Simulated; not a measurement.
# PdDy, PBE: a self-consistent calculation at fixed positions

Program: an electronic-structure code (development build), plane waves with its own PAW datasets. The cell matches entry 1527910 of the Crystallography Open Database, at 1.009 times its volume per atom.

## Input

Lengths are in Å, energies in eV and positions fractional. Keys for the starting density, mixing and convergence are left out.

```yaml
crystal:
  lattice:
    - [3.49628067, 0.0, 0.0]
    - [0.0, 3.49628067, 0.0]
    - [0.0, 0.0, 3.49628067]
  atoms:
    - { symbol: Pd, position: [0.5, 0.5, 0.5] }
    - { symbol: Dy, position: [0.0, 0.0, 0.0] }
kpoints:
  mp_grid: { grid: [5, 5, 5], shift: [0.0, 0.0, 0.0] }
magnetization:
  spin_polarized: true
scf:
  occupations: { method: fermi_dirac, width: 0.091 }
hamiltonian:
  pseudopotentials: { kind: paw }
  xc: pbe
basis:
  ecutwfc: 420
```

## Result

- Free energy: -17579.8640 eV per cell, -8789.9320 eV per atom (its zero depends on the PAW datasets)
- Energy extrapolated to zero smearing: -17579.7869 eV per cell
- Valence electrons: 38
- k-points at the start of the run: 63 (the crystal's symmetry wasn't imposed)
- Spin: collinear
- Total spin moment of the cell: about 4.7 μB

Electrons near each atom are the smooth valence density's integral over a sphere (radii in Å: Pd 1.40, Dy 1.40). The spheres may overlap, only waves up to 11 Å⁻¹ are summed, and the values aren't ionic charges. The spin moments are the program's own, from other spheres that don't overlap.

| Atom | Electrons | Spin moment, μB |
|---|---|---|
| Pd 1 | 17.29 | 0.03 |
| Dy 2 | 17.87 | 4.65 |

Long-wave Fourier components of the smooth valence density, as its integral over the cell times exp(-iG·r), in electrons:

| h k l | d, Å | Re | Im |
|---|---|---|---|
| 0 0 1 | 3.496 | 0.88 | 0.00 |
| 0 1 0 | 3.496 | 0.88 | 0.00 |
| 1 0 0 | 3.496 | 0.88 | 0.00 |
| 0 1 1 | 2.472 | 20.5 | 0.00 |
| 0 1 -1 | 2.472 | 20.5 | 0.00 |
| 1 0 1 | 2.472 | 20.5 | 0.00 |
| 1 0 -1 | 2.472 | 20.5 | 0.00 |
| 1 1 0 | 2.472 | 20.5 | 0.00 |
| 1 -1 0 | 2.472 | 20.5 | 0.00 |
| 1 1 1 | 2.019 | 1.35 | 0.00 |
| 1 1 -1 | 2.019 | 1.34 | 0.00 |
| 1 -1 1 | 2.019 | 1.34 | 0.00 |
| 1 -1 -1 | 2.019 | 1.34 | 0.00 |
| 0 0 2 | 1.748 | 13.0 | 0.00 |

This state isn't known to be the ground state. An open f shell has many self-consistent states, and a run often ends in a higher one.
